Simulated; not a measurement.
# Cd6Cl4Ge6, a composed functional: a self-consistent calculation at fixed positions

Program: an electronic-structure code (development build), plane waves with its own PAW datasets. The cell is a known structure type with other elements put in, then strained and with its atoms displaced. It was generated, and needn't be a real material.

## Input

Lengths are in Å, energies in eV and positions fractional. Keys for the starting density, mixing and convergence are left out.

```yaml
crystal:
  lattice:
    - [-0.001565, 4.131497, 0.016136]
    - [8.670495, -2.069035, 0.056418]
    - [1.404601, -0.040472, -10.174216]
  atoms:
    - { symbol: Cd, position: [0.381521, 0.766103, 0.490826] }
    - { symbol: Cd, position: [0.622168, 0.23944, 0.511869] }
    - { symbol: Cd, position: [0.684864, 0.361801, 0.851096] }
    - { symbol: Cd, position: [0.321675, 0.631372, 0.144283] }
    - { symbol: Cd, position: [0.471861, 0.937967, 0.836732] }
    - { symbol: Cd, position: [0.513598, 0.063665, 0.167014] }
    - { symbol: Cl, position: [0.772742, 0.541733, 0.609519] }
    - { symbol: Cl, position: [0.232194, 0.456592, 0.392562] }
    - { symbol: Ge, position: [0.064923, 0.143675, 0.955604] }
    - { symbol: Ge, position: [0.908898, 0.859074, 0.046794] }
    - { symbol: Cl, position: [0.287118, 0.601064, 0.87368] }
    - { symbol: Cl, position: [0.695955, 0.399805, 0.126407] }
    - { symbol: Ge, position: [0.96624, 0.946644, 0.620032] }
    - { symbol: Ge, position: [0.024002, 0.048016, 0.384177] }
    - { symbol: Ge, position: [0.085948, 0.186826, 0.71718] }
    - { symbol: Ge, position: [0.907982, 0.805169, 0.284062] }
kpoints:
  mp_grid: { grid: [5, 2, 2], shift: [0.0, 0.5, 0.0] }
magnetization:
  spin_polarized: false
scf:
  occupations: { method: gaussian, width: 0.0135 }
  lower_state_search: "off"
hamiltonian:
  pseudopotentials: { kind: paw }
  xc: { exchange: { rpbe: 0.47, rpw86: 0.53 }, correlation: vwn5 }
basis:
  ecutwfc: 420
```

## Result

- Free energy: -80565.0512 eV per cell, -5035.3157 eV per atom (its zero depends on the PAW datasets)
- Energy extrapolated to zero smearing: -80565.0512 eV per cell
- Valence electrons: 232
- k-points at the start of the run: 10
- Spin: not polarised

Electrons near each atom are the smooth valence density's integral over a sphere (radii in Å: Cd 1.40, Cl 1.28, Ge 1.40). The spheres may overlap, only waves up to 11 Å⁻¹ are summed, and the values aren't ionic charges.

| Atom | Electrons |
|---|---|
| Cd 1 | 18.60 |
| Cd 2 | 18.58 |
| Cd 3 | 18.59 |
| Cd 4 | 18.59 |
| Cd 5 | 18.69 |
| Cd 6 | 18.68 |
| Cl 7 | 6.22 |
| Cl 8 | 6.22 |
| Ge 9 | 12.98 |
| Ge 10 | 12.98 |
| Cl 11 | 6.23 |
| Cl 12 | 6.23 |
| Ge 13 | 12.93 |
| Ge 14 | 12.92 |
| Ge 15 | 13.00 |
| Ge 16 | 12.98 |

Long-wave Fourier components of the smooth valence density, as its integral over the cell times exp(-iG·r), in electrons:

| h k l | d, Å | Re | Im |
|---|---|---|---|
| 0 0 1 | 10.184 | 3.75 | 0.58 |
| 0 1 0 | 8.597 | 41.2 | -0.28 |
| 0 1 1 | 7.033 | 25.7 | 0.25 |
| 0 1 -1 | 6.187 | -30.6 | -0.97 |
| 0 0 2 | 5.092 | 10.6 | -0.65 |
| 0 1 2 | 4.653 | 11.5 | 1.40 |
| 0 2 0 | 4.298 | -4.51 | 0.63 |
| 0 2 1 | 4.158 | -0.90 | -2.48 |
| 0 1 -2 | 4.152 | -14.2 | -0.20 |
| 1 0 0 | 4.017 | -8.26 | 1.59 |
| 1 -1 0 | 4.017 | -8.07 | 0.71 |
| 0 2 -1 | 3.788 | 41.9 | -0.94 |
| 1 -1 -1 | 3.786 | -6.56 | 3.42 |
| 1 0 1 | 3.766 | -12.9 | 1.13 |

This state isn't known to be the ground state.
